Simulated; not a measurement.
# K2Fe4S6, PBE: a self-consistent calculation at fixed positions

Program: an electronic-structure code (development build), plane waves with its own PAW datasets. The cell matches entry 9000769 of the Crystallography Open Database, at 1.012 times its volume per atom.

## Input

Lengths are in Å, energies in eV and positions fractional. Keys for the starting density, mixing and convergence are left out.

```yaml
crystal:
  lattice:
    - [4.542584, 5.531521, 0.0]
    - [4.542584, -5.531521, 0.0]
    - [0.0, 0.0, -5.452707]
  atoms:
    - { symbol: K, position: [0.6699, 0.3301, 0.75] }
    - { symbol: K, position: [0.3301, 0.6699, 0.25] }
    - { symbol: Fe, position: [0.8502, 0.8502, 0.0] }
    - { symbol: Fe, position: [0.1498, 0.1498, 0.5] }
    - { symbol: Fe, position: [0.1498, 0.1498, 0.0] }
    - { symbol: Fe, position: [0.8502, 0.8502, 0.5] }
    - { symbol: S, position: [0.1191, 0.8809, 0.75] }
    - { symbol: S, position: [0.8809, 0.1191, 0.25] }
    - { symbol: S, position: [0.6033, 0.8315, 0.75] }
    - { symbol: S, position: [0.3967, 0.1685, 0.25] }
    - { symbol: S, position: [0.8315, 0.6033, 0.25] }
    - { symbol: S, position: [0.1685, 0.3967, 0.75] }
kpoints:
  mp_grid: { grid: [3, 3, 4], shift: [0.0, 0.0, 0.0] }
magnetization:
  spin_polarized: false
scf:
  occupations: { method: fermi_dirac }
  lower_state_search: "off"
hamiltonian:
  pseudopotentials: { kind: paw }
  xc: pbe
basis:
  ecutwfc: 420
```

## Result

- Free energy: -26416.9281 eV per cell, -2201.4107 eV per atom (its zero depends on the PAW datasets)
- Energy extrapolated to zero smearing: -26416.7698 eV per cell
- Valence electrons: 118
- k-points at the start of the run: 12
- Spin: not polarised

Electrons near each atom are the smooth valence density's integral over a sphere (radii in Å: K 1.40, Fe 1.40, S 1.32). The spheres may overlap, only waves up to 11 Å⁻¹ are summed, and the values aren't ionic charges.

| Atom | Electrons |
|---|---|
| K 1 | 7.79 |
| K 2 | 7.79 |
| Fe 3 | 15.95 |
| Fe 4 | 15.95 |
| Fe 5 | 15.95 |
| Fe 6 | 15.95 |
| S 7 | 5.38 |
| S 8 | 5.38 |
| S 9 | 5.33 |
| S 10 | 5.33 |
| S 11 | 5.33 |
| S 12 | 5.33 |

Long-wave Fourier components of the smooth valence density, as its integral over the cell times exp(-iG·r), in electrons:

| h k l | d, Å | Re | Im |
|---|---|---|---|
| 0 1 0 | 7.021 | 31.9 | 0.00 |
| 1 0 0 | 7.021 | 31.9 | 0.00 |
| 1 -1 0 | 5.532 | 52.7 | 0.00 |
| 1 1 0 | 4.543 | -10.7 | 0.00 |
| 0 1 1 | 4.306 | 3.72 | 0.00 |
| 0 1 -1 | 4.306 | -3.72 | 0.00 |
| 1 0 1 | 4.306 | -3.72 | 0.00 |
| 1 0 -1 | 4.306 | 3.72 | 0.00 |
| 1 -1 1 | 3.883 | 2.92 | 0.00 |
| 1 -1 -1 | 3.883 | -2.92 | 0.00 |
| 0 2 0 | 3.510 | -22.4 | 0.00 |
| 2 0 0 | 3.510 | -22.4 | 0.00 |
| 1 -2 0 | 3.417 | 37.3 | 0.00 |
| 2 -1 0 | 3.417 | 37.3 | 0.00 |

This state isn't known to be the ground state.
